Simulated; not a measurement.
# Ni8Si7Br4, a composed functional +U: a self-consistent calculation at fixed positions

Program: an electronic-structure code (development build), plane waves with its own PAW datasets. The cell is a crystal's, with a point defect. It was generated, and needn't be a real material.

## Input

Lengths are in Å, energies in eV and positions fractional. Keys for the starting density, mixing and convergence are left out.

```yaml
crystal:
  lattice:
    - [1.990765, 5.908061, 5.112921]
    - [7.85789, 0.018223, 0.019573]
    - [1.956402, 1.969629, -5.099923]
  atoms:
    - { symbol: Ni, position: [0.377515, 0.435604, 0.855023], spin: 2.0 }
    - { symbol: Ni, position: [0.337799, 0.961112, 0.830147], spin: 2.0 }
    - { symbol: Ni, position: [0.861699, 0.204098, 0.369992], spin: 2.0 }
    - { symbol: Ni, position: [0.877165, 0.707997, 0.371374], spin: 2.0 }
    - { symbol: Ni, position: [0.105737, 0.330117, 0.61254], spin: 2.0 }
    - { symbol: Ni, position: [0.116017, 0.817405, 0.65677], spin: 2.0 }
    - { symbol: Ni, position: [0.613103, 0.063409, 0.129715], spin: 2.0 }
    - { symbol: Ni, position: [0.592436, 0.58547, 0.104961], spin: 2.0 }
    - { symbol: Si, position: [0.206363, 0.097632, 0.450654] }
    - { symbol: Si, position: [0.687538, 0.376085, 0.952262] }
    - { symbol: Si, position: [0.685557, 0.836003, 0.930478] }
    - { symbol: Si, position: [0.327, 0.164542, 0.04111] }
    - { symbol: Si, position: [0.30828, 0.67586, 0.055764] }
    - { symbol: Si, position: [0.814162, 0.39175, 0.580703] }
    - { symbol: Si, position: [0.818585, 0.877326, 0.570107] }
    - { symbol: Br, position: [0.014643, 0.00429, 0.016761] }
    - { symbol: Br, position: [0.002808, 0.496982, 0.010384] }
    - { symbol: Br, position: [0.478337, 0.247127, 0.483233] }
    - { symbol: Br, position: [0.510034, 0.732103, 0.52048] }
kpoints:
  mp_grid: { grid: [3, 3, 4], shift: [0.5, 0.0, 0.5] }
magnetization:
  spin_polarized: true
scf:
  occupations: { method: fermi_dirac }
hamiltonian:
  pseudopotentials: { kind: paw }
  xc: { exchange: { slater: 0.13, pbe: 0.87 }, correlation: lda }
  hubbard:
    projectors: all-electron-ortho-atomic
    sites: [{ species: Ni, l: d, u_eff: 6.62 }]
total_charge: 1
basis:
  ecutwfc: 420
```

## Result

- Free energy: -62580.2173 eV per cell, -3293.6956 eV per atom (its zero depends on the PAW datasets)
- Energy extrapolated to zero smearing: -62580.1007 eV per cell
- Valence electrons: 199
- k-points at the start of the run: 18
- Spin: collinear
- Total spin moment of the cell: about 1.9 μB

Electrons near each atom are the smooth valence density's integral over a sphere (radii in Å: Ni 1.38, Si 1.40, Br 1.40). The spheres may overlap, only waves up to 11 Å⁻¹ are summed, and the values aren't ionic charges. The spin moments are the program's own, from other spheres that don't overlap.

| Atom | Electrons | Spin moment, μB |
|---|---|---|
| Ni 1 | 17.49 | 0.93 |
| Ni 2 | 18.15 | 0.00 |
| Ni 3 | 17.78 | -0.01 |
| Ni 4 | 17.58 | 0.91 |
| Ni 5 | 17.75 | -0.01 |
| Ni 6 | 17.83 | -0.01 |
| Ni 7 | 17.83 | 0.02 |
| Ni 8 | 18.05 | 0.00 |
| Si 9 | 3.57 | 0.00 |
| Si 10 | 3.47 | -0.01 |
| Si 11 | 3.24 | -0.01 |
| Si 12 | 3.52 | -0.01 |
| Si 13 | 3.43 | 0.00 |
| Si 14 | 3.31 | -0.01 |
| Si 15 | 3.58 | -0.01 |
| Br 16 | 6.02 | 0.00 |
| Br 17 | 6.02 | 0.00 |
| Br 18 | 6.05 | 0.00 |
| Br 19 | 6.06 | 0.01 |

Long-wave Fourier components of the smooth valence density, as its integral over the cell times exp(-iG·r), in electrons:

| h k l | d, Å | Re | Im |
|---|---|---|---|
| 1 0 0 | 7.344 | -0.58 | -1.12 |
| 0 1 0 | 6.920 | 2.63 | -1.13 |
| 1 1 0 | 6.268 | 0.16 | -2.84 |
| 0 1 1 | 5.322 | -5.10 | 2.97 |
| 0 0 1 | 5.146 | 0.84 | 6.92 |
| 1 0 -1 | 5.106 | -109 | -6.70 |
| 1 -1 -1 | 4.478 | -5.08 | -2.68 |
| 1 -1 0 | 4.328 | 4.04 | -3.53 |
| 1 1 1 | 4.159 | 9.33 | 3.80 |
| 2 1 0 | 3.860 | -7.39 | -0.33 |
| 1 1 -1 | 3.818 | 1.58 | -2.04 |
| 1 2 0 | 3.673 | 1.94 | 3.25 |
| 2 0 0 | 3.672 | 12.3 | 1.20 |
| 1 0 1 | 3.670 | 11.7 | -0.45 |

This state isn't known to be the ground state.
